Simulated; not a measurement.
# Ta2O9CaBa3, PBEsol: a self-consistent calculation at fixed positions

Program: an electronic-structure code (development build), plane waves with its own PAW datasets. The cell is a known structure type with other elements put in, then strained and with its atoms displaced. It was generated, and needn't be a real material.

## Input

Lengths are in Å, energies in eV and positions fractional. Keys for the starting density, mixing and convergence are left out.

```yaml
crystal:
  lattice:
    - [2.900595, 5.031199, -0.016768]
    - [-2.905273, 5.0339, -0.00425]
    - [-0.015716, -0.015235, 7.267107]
  atoms:
    - { symbol: Ta, position: [0.359642, 0.33374, 0.160447] }
    - { symbol: Ta, position: [0.669313, 0.681835, 0.838536] }
    - { symbol: O, position: [0.116873, 0.701962, 0.327587] }
    - { symbol: O, position: [0.139371, 0.193078, 0.311878] }
    - { symbol: O, position: [0.662913, 0.152465, 0.316091] }
    - { symbol: O, position: [0.864146, 0.347787, 0.669437] }
    - { symbol: O, position: [0.329197, 0.862857, 0.662282] }
    - { symbol: O, position: [0.862806, 0.819716, 0.686967] }
    - { symbol: Ca, position: [0.016189, 0.003521, 0.514478] }
    - { symbol: Ba, position: [0.976191, 0.005236, 0.983733] }
    - { symbol: O, position: [0.490238, 0.52743, 0.026405] }
    - { symbol: O, position: [0.002623, 0.521306, 0.005461] }
    - { symbol: O, position: [0.516523, 0.006811, 0.002853] }
    - { symbol: Ba, position: [0.378266, 0.309636, 0.661552] }
    - { symbol: Ba, position: [0.670993, 0.656221, 0.328032] }
kpoints:
  mp_grid: { grid: [4, 4, 3], shift: [0.0, 0.5, 0.0] }
magnetization:
  spin_polarized: false
scf:
  occupations: { method: cold, width: 0.2072 }
  lower_state_search: "off"
hamiltonian:
  pseudopotentials: { kind: paw }
  xc: pbesol
basis:
  ecutwfc: 420
```

## Result

- Free energy: -44061.8012 eV per cell, -2937.4534 eV per atom (its zero depends on the PAW datasets)
- Energy extrapolated to zero smearing: -44061.8012 eV per cell
- Valence electrons: 120
- k-points at the start of the run: 24
- Spin: not polarised

Electrons near each atom are the smooth valence density's integral over a sphere (radii in Å: Ta 1.40, O 0.95, Ca 1.40, Ba 1.40). The spheres may overlap, only waves up to 11 Å⁻¹ are summed, and the values aren't ionic charges.

| Atom | Electrons |
|---|---|
| Ta 1 | 11.78 |
| Ta 2 | 11.46 |
| O 3 | 5.62 |
| O 4 | 5.62 |
| O 5 | 5.71 |
| O 6 | 5.66 |
| O 7 | 5.70 |
| O 8 | 5.69 |
| Ca 9 | 9.60 |
| Ba 10 | 7.43 |
| O 11 | 5.76 |
| O 12 | 5.70 |
| O 13 | 5.76 |
| Ba 14 | 7.38 |
| Ba 15 | 7.40 |

Long-wave Fourier components of the smooth valence density, as its integral over the cell times exp(-iG·r), in electrons:

| h k l | d, Å | Re | Im |
|---|---|---|---|
| 0 0 1 | 7.267 | 4.81 | -0.43 |
| 1 1 0 | 5.032 | -2.97 | 2.09 |
| 0 1 0 | 5.031 | 0.40 | 1.16 |
| 1 0 0 | 5.027 | -0.17 | 2.71 |
| 1 0 -1 | 4.146 | -1.64 | 0.25 |
| 1 1 -1 | 4.145 | -23.3 | 5.02 |
| 0 1 1 | 4.140 | -23.3 | 4.42 |
| 0 1 -1 | 4.133 | 1.68 | -1.61 |
| 1 1 1 | 4.129 | 2.19 | 2.08 |
| 1 0 1 | 4.123 | -23.0 | 4.15 |
| 0 0 2 | 3.634 | -4.11 | -3.60 |
| 1 0 -2 | 2.953 | 14.9 | -4.82 |
| 1 1 -2 | 2.952 | 0.97 | 2.22 |
| 0 1 2 | 2.948 | -4.52 | 2.59 |

This state isn't known to be the ground state.
